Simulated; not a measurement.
# Hf8Si8Se8, r2SCAN: a self-consistent calculation at fixed positions

Program: an electronic-structure code (development build), plane waves with its own PAW datasets. The cell is disordered. It was generated, and needn't be a real material.

## Input

Lengths are in Å, energies in eV and positions fractional. Keys for the starting density, mixing and convergence are left out.

```yaml
crystal:
  lattice:
    - [9.060307, 0.743069, 0.151436]
    - [0.204585, 5.189731, 1.660131]
    - [-1.393403, -0.809129, 9.470402]
  atoms:
    - { symbol: Hf, position: [0.326837, 0.988074, 0.287793] }
    - { symbol: Hf, position: [0.925563, 0.995222, 0.160677] }
    - { symbol: Hf, position: [0.594403, 0.233974, 0.175175] }
    - { symbol: Hf, position: [0.867271, 0.332568, 0.381464] }
    - { symbol: Hf, position: [0.956178, 0.379363, 0.819038] }
    - { symbol: Hf, position: [0.309538, 0.439428, 0.427142] }
    - { symbol: Hf, position: [0.757375, 0.639494, 0.999574] }
    - { symbol: Hf, position: [0.257991, 0.019293, 0.958838] }
    - { symbol: Si, position: [0.473297, 0.765632, 0.843114] }
    - { symbol: Si, position: [0.599322, 0.119415, 0.469932] }
    - { symbol: Si, position: [0.046664, 0.707867, 0.982773] }
    - { symbol: Si, position: [0.077854, 0.455991, 0.574633] }
    - { symbol: Si, position: [0.780695, 0.803843, 0.431758] }
    - { symbol: Si, position: [0.586365, 0.565369, 0.392464] }
    - { symbol: Si, position: [0.996751, 0.882376, 0.571104] }
    - { symbol: Si, position: [0.342619, 0.148452, 0.696691] }
    - { symbol: Se, position: [0.478172, 0.314991, 0.880378] }
    - { symbol: Se, position: [0.523498, 0.762236, 0.13872] }
    - { symbol: Se, position: [0.212517, 0.641632, 0.75001] }
    - { symbol: Se, position: [0.868361, 0.926919, 0.769595] }
    - { symbol: Se, position: [0.56223, 0.372447, 0.643549] }
    - { symbol: Se, position: [0.39401, 0.785456, 0.590213] }
    - { symbol: Se, position: [0.087393, 0.388035, 0.204486] }
    - { symbol: Se, position: [0.296508, 0.471046, 0.06553] }
kpoints:
  mp_grid: { grid: [2, 4, 2], shift: [0.0, 0.0, 0.0] }
magnetization:
  spin_polarized: false
scf:
  occupations: { method: fermi_dirac }
  lower_state_search: "off"
hamiltonian:
  pseudopotentials: { kind: paw }
  xc: r2scan
basis:
  ecutwfc: 500
```

## Result

- Free energy: -174794.8444 eV per cell, -7283.1185 eV per atom (its zero depends on the PAW datasets)
- Energy extrapolated to zero smearing: -174794.5947 eV per cell
- Valence electrons: 368
- k-points at the start of the run: 12
- Spin: not polarised

Electrons near each atom are the smooth valence density's integral over a sphere (radii in Å: Hf 1.40, Si 1.40, Se 1.40). The spheres may overlap, only waves up to 11 Å⁻¹ are summed, and the values aren't ionic charges.

| Atom | Electrons |
|---|---|
| Hf 1 | 23.99 |
| Hf 2 | 23.77 |
| Hf 3 | 24.00 |
| Hf 4 | 23.99 |
| Hf 5 | 23.91 |
| Hf 6 | 24.08 |
| Hf 7 | 23.93 |
| Hf 8 | 24.06 |
| Si 9 | 3.71 |
| Si 10 | 3.58 |
| Si 11 | 3.78 |
| Si 12 | 3.63 |
| Si 13 | 3.57 |
| Si 14 | 3.81 |
| Si 15 | 3.57 |
| Si 16 | 3.76 |
| Se 17 | 15.43 |
| Se 18 | 15.37 |
| Se 19 | 15.34 |
| Se 20 | 15.27 |
| Se 21 | 15.38 |
| Se 22 | 15.44 |
| Se 23 | 15.33 |
| Se 24 | 15.34 |

Long-wave Fourier components of the smooth valence density, as its integral over the cell times exp(-iG·r), in electrons:

| h k l | d, Å | Re | Im |
|---|---|---|---|
| 0 0 1 | 9.253 | 44.6 | -31.9 |
| 1 0 0 | 8.901 | -12.9 | -23.2 |
| 1 0 -1 | 7.023 | 7.06 | 0.72 |
| 1 0 1 | 5.941 | 12.7 | 23.8 |
| 0 1 0 | 5.262 | -23.8 | -32.5 |
| 0 1 1 | 5.119 | -6.51 | -11.6 |
| 1 1 0 | 4.871 | 10.0 | -10.8 |
| 0 0 2 | 4.626 | -20.4 | 2.63 |
| 1 1 1 | 4.554 | -35.6 | -1.77 |
| 2 0 0 | 4.450 | -7.20 | 67.8 |
| 1 0 -2 | 4.416 | -38.7 | -36.4 |
| 1 -1 -1 | 4.330 | 20.2 | -30.4 |
| 2 0 -1 | 4.299 | -5.25 | -30.1 |
| 1 -1 0 | 4.252 | -7.40 | -0.15 |

This state isn't known to be the ground state.
